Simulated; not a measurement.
# C4Br8, PBE: a self-consistent calculation at fixed positions

Program: an electronic-structure code (development build), plane waves with its own PAW datasets. The cell is a known structure type with other elements put in, at an estimated volume. It was generated, and needn't be a real material.

## Input

Lengths are in Å, energies in eV and positions fractional. Keys for the starting density, mixing and convergence are left out.

```yaml
crystal:
  lattice:
    - [5.877174, 0.0, 0.0]
    - [0.0, 7.478347, 0.0]
    - [0.0, 0.0, 6.466753]
  atoms:
    - { symbol: C, position: [0.0, 0.375, 0.25] }
    - { symbol: C, position: [0.5, 0.125, 0.75] }
    - { symbol: C, position: [0.0, 0.625, 0.75] }
    - { symbol: C, position: [0.5, 0.875, 0.25] }
    - { symbol: Br, position: [0.245, 0.125, 0.083] }
    - { symbol: Br, position: [0.255, 0.375, 0.583] }
    - { symbol: Br, position: [0.745, 0.375, 0.917] }
    - { symbol: Br, position: [0.755, 0.125, 0.417] }
    - { symbol: Br, position: [0.755, 0.875, 0.917] }
    - { symbol: Br, position: [0.745, 0.625, 0.417] }
    - { symbol: Br, position: [0.255, 0.625, 0.083] }
    - { symbol: Br, position: [0.245, 0.875, 0.583] }
kpoints:
  mp_grid: { grid: [3, 3, 3], shift: [0.5, 0.5, 0.5] }
magnetization:
  spin_polarized: false
scf:
  occupations: { method: cold, width: 0.0166 }
  lower_state_search: "off"
hamiltonian:
  pseudopotentials: { kind: paw }
  xc: pbe
basis:
  ecutwfc: 420
```

## Result

- Free energy: -23249.6541 eV per cell, -1937.4712 eV per atom (its zero depends on the PAW datasets)
- Energy extrapolated to zero smearing: -23249.6541 eV per cell
- Valence electrons: 72
- k-points at the start of the run: 8
- Spin: not polarised

Electrons near each atom are the smooth valence density's integral over a sphere (radii in Å: C 1.06, Br 1.40). The spheres may overlap, only waves up to 11 Å⁻¹ are summed, and the values aren't ionic charges.

| Atom | Electrons |
|---|---|
| C 1 | 2.91 |
| C 2 | 2.91 |
| C 3 | 2.91 |
| C 4 | 2.91 |
| Br 5 | 5.86 |
| Br 6 | 5.86 |
| Br 7 | 5.86 |
| Br 8 | 5.86 |
| Br 9 | 5.86 |
| Br 10 | 5.86 |
| Br 11 | 5.86 |
| Br 12 | 5.86 |

Long-wave Fourier components of the smooth valence density, as its integral over the cell times exp(-iG·r), in electrons:

| h k l | d, Å | Re | Im |
|---|---|---|---|
| 1 1 0 | 4.621 | -7.38 | 0.00 |
| 1 -1 0 | 4.621 | -7.38 | 0.00 |
| 1 1 1 | 3.760 | -7.42 | 0.00 |
| 1 1 -1 | 3.760 | 7.42 | 0.00 |
| 1 -1 1 | 3.760 | 7.42 | 0.00 |
| 1 -1 -1 | 3.760 | -7.42 | 0.00 |
| 0 2 0 | 3.739 | 0.02 | 0.00 |
| 0 2 1 | 3.237 | -3.64 | 0.00 |
| 0 2 -1 | 3.237 | 3.64 | 0.00 |
| 0 0 2 | 3.233 | 3.83 | 0.00 |
| 2 0 0 | 2.939 | -13.2 | 0.00 |
| 1 2 1 | 2.835 | -17.3 | 0.00 |
| 1 2 -1 | 2.835 | -17.3 | 0.00 |
| 1 -2 1 | 2.835 | 17.3 | 0.00 |

This state isn't known to be the ground state.
